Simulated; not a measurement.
# Na2As4In2K4P, a composed functional: a self-consistent calculation at fixed positions

Program: an electronic-structure code (development build), plane waves with its own PAW datasets. The cell is a crystal's, with a point defect. It was generated, and needn't be a real material.

## Input

Lengths are in Å, energies in eV and positions fractional. Keys for the starting density, mixing and convergence are left out.

```yaml
crystal:
  lattice:
    - [-0.020272, -0.037354, 6.886574]
    - [6.943621, 0.012264, -0.020236]
    - [3.495792, 7.787932, -3.495501]
  atoms:
    - { symbol: Na, position: [0.277372, 0.99343, 0.016576] }
    - { symbol: Na, position: [0.742097, 0.008489, 0.00925] }
    - { symbol: As, position: [0.59286, 0.614633, 0.20498] }
    - { symbol: As, position: [0.440007, 0.380203, 0.787028] }
    - { symbol: As, position: [0.901662, 0.809896, 0.809702] }
    - { symbol: As, position: [0.112984, 0.166369, 0.197683] }
    - { symbol: In, position: [0.779214, 0.498907, 0.018628] }
    - { symbol: In, position: [0.240567, 0.502825, 0.983551] }
    - { symbol: K, position: [0.802708, 0.438496, 0.635236] }
    - { symbol: K, position: [0.159071, 0.566294, 0.361866] }
    - { symbol: K, position: [0.679123, 0.069152, 0.346518] }
    - { symbol: K, position: [0.359243, 0.944914, 0.666704] }
    - { symbol: P, position: [0.557593, 0.350123, 0.043759] }
kpoints:
  mp_grid: { grid: [3, 3, 3], shift: [0.5, 0.0, 0.0] }
magnetization:
  spin_polarized: false
scf:
  occupations: { method: methfessel_paxton, width: 0.1177 }
  lower_state_search: "off"
hamiltonian:
  pseudopotentials: { kind: paw }
  xc: { exchange: { pbe: 0.66, slater: 0.34 }, correlation: lyp }
basis:
  ecutwfc: 420
```

## Result

- Free energy: -40081.3824 eV per cell, -3083.1833 eV per atom (its zero depends on the PAW datasets)
- Energy extrapolated to zero smearing: -40081.3803 eV per cell
- Valence electrons: 145
- k-points at the start of the run: 14
- Spin: not polarised

Electrons near each atom are the smooth valence density's integral over a sphere (radii in Å: Na 1.40, As 1.40, In 1.40, K 1.40, P 1.39). The spheres may overlap, only waves up to 11 Å⁻¹ are summed, and the values aren't ionic charges.

| Atom | Electrons |
|---|---|
| Na 1 | 8.32 |
| Na 2 | 8.37 |
| As 3 | 14.01 |
| As 4 | 14.33 |
| As 5 | 14.00 |
| As 6 | 13.99 |
| In 7 | 12.18 |
| In 8 | 11.73 |
| K 9 | 7.84 |
| K 10 | 7.83 |
| K 11 | 7.95 |
| K 12 | 7.82 |
| P 13 | 6.14 |

Long-wave Fourier components of the smooth valence density, as its integral over the cell times exp(-iG·r), in electrons:

| h k l | d, Å | Re | Im |
|---|---|---|---|
| 0 0 1 | 7.763 | 42.3 | -2.61 |
| 0 1 1 | 6.347 | -14.3 | -3.20 |
| 0 1 0 | 6.330 | -16.7 | -3.13 |
| 1 0 -1 | 6.320 | -0.59 | 3.24 |
| 1 0 0 | 6.270 | -6.93 | 4.67 |
| 1 -1 -1 | 4.904 | -4.20 | -2.71 |
| 1 1 0 | 4.875 | 0.02 | 1.50 |
| 1 -1 -2 | 4.165 | -23.7 | 4.64 |
| 1 0 -2 | 4.159 | 2.87 | -4.35 |
| 0 1 2 | 4.156 | -8.81 | -2.10 |
| 0 1 -1 | 4.143 | 0.59 | 0.77 |
| 1 1 -1 | 4.138 | 27.2 | 0.91 |
| 1 -1 0 | 4.127 | 20.9 | -8.47 |
| 1 1 1 | 4.119 | -24.6 | 1.23 |

This state isn't known to be the ground state.
